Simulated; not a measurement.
# N4S4C4Eu2, a composed functional: a self-consistent calculation at fixed positions

Program: an electronic-structure code (development build), plane waves with its own PAW datasets. The cell matches entry 1532302 of the Crystallography Open Database, at 1.034 times its volume per atom.

## Input

Lengths are in Å, energies in eV and positions fractional. Keys for the starting density, mixing and convergence are left out.

```yaml
crystal:
  lattice:
    - [4.950667, 3.34055, 0.0]
    - [4.950667, -3.34055, 0.0]
    - [0.227398, 0.0, -8.244102]
  atoms:
    - { symbol: "N", position: [0.7179, 0.1629, 0.4466] }
    - { symbol: "N", position: [0.8371, 0.2821, 0.0534] }
    - { symbol: "N", position: [0.2821, 0.8371, 0.5534] }
    - { symbol: "N", position: [0.1629, 0.7179, 0.9466] }
    - { symbol: S, position: [0.2408, 0.3502, 0.3258] }
    - { symbol: S, position: [0.6498, 0.7592, 0.1742] }
    - { symbol: S, position: [0.7592, 0.6498, 0.6742] }
    - { symbol: S, position: [0.3502, 0.2408, 0.8258] }
    - { symbol: C, position: [0.5194, 0.2444, 0.398] }
    - { symbol: C, position: [0.7556, 0.4806, 0.102] }
    - { symbol: C, position: [0.4806, 0.7556, 0.602] }
    - { symbol: C, position: [0.2444, 0.5194, 0.898] }
    - { symbol: Eu, position: [0.09767, 0.90233, 0.25] }
    - { symbol: Eu, position: [0.90233, 0.09767, 0.75] }
kpoints:
  mp_grid: { grid: [3, 3, 3], shift: [0.5, 0.5, 0.5] }
magnetization:
  spin_polarized: false
scf:
  occupations: { method: fermi_dirac, width: 0.015 }
  lower_state_search: "off"
hamiltonian:
  pseudopotentials: { kind: paw }
  xc: { exchange: slater, correlation: pbe }
basis:
  ecutwfc: 420
```

## Result

- Free energy: -22805.7113 eV per cell, -1628.9794 eV per atom (its zero depends on the PAW datasets)
- Energy extrapolated to zero smearing: -22805.6265 eV per cell
- Valence electrons: 94
- k-points at the start of the run: 10
- Spin: not polarised

Electrons near each atom are the smooth valence density's integral over a sphere (radii in Å: N 1.02, S 1.32, C 1.06, Eu 1.40). The spheres may overlap, only waves up to 11 Å⁻¹ are summed, and the values aren't ionic charges.

| Atom | Electrons |
|---|---|
| N 1 | 5.26 |
| N 2 | 5.26 |
| N 3 | 5.26 |
| N 4 | 5.26 |
| S 5 | 5.53 |
| S 6 | 5.53 |
| S 7 | 5.53 |
| S 8 | 5.53 |
| C 9 | 4.75 |
| C 10 | 4.75 |
| C 11 | 4.75 |
| C 12 | 4.75 |
| Eu 13 | 14.64 |
| Eu 14 | 14.64 |

Long-wave Fourier components of the smooth valence density, as its integral over the cell times exp(-iG·r), in electrons:

| h k l | d, Å | Re | Im |
|---|---|---|---|
| 0 1 0 | 5.538 | 14.2 | 0.00 |
| 1 0 0 | 5.538 | 14.2 | 0.00 |
| 1 1 0 | 4.949 | 25.5 | 0.00 |
| 0 1 1 | 4.630 | -1.23 | 0.00 |
| 1 0 1 | 4.630 | 1.23 | 0.00 |
| 0 1 -1 | 4.564 | -15.1 | 0.00 |
| 1 0 -1 | 4.564 | 15.1 | 0.00 |
| 0 0 2 | 4.122 | -16.8 | 0.00 |
| 1 -1 0 | 3.341 | 1.44 | 0.00 |
| 0 1 2 | 3.331 | -2.43 | 0.00 |
| 1 0 2 | 3.331 | -2.43 | 0.00 |
| 0 1 -2 | 3.282 | -26.6 | 0.00 |
| 1 0 -2 | 3.282 | -26.6 | 0.00 |
| 1 1 2 | 3.211 | -26.4 | 0.00 |

This state isn't known to be the ground state.
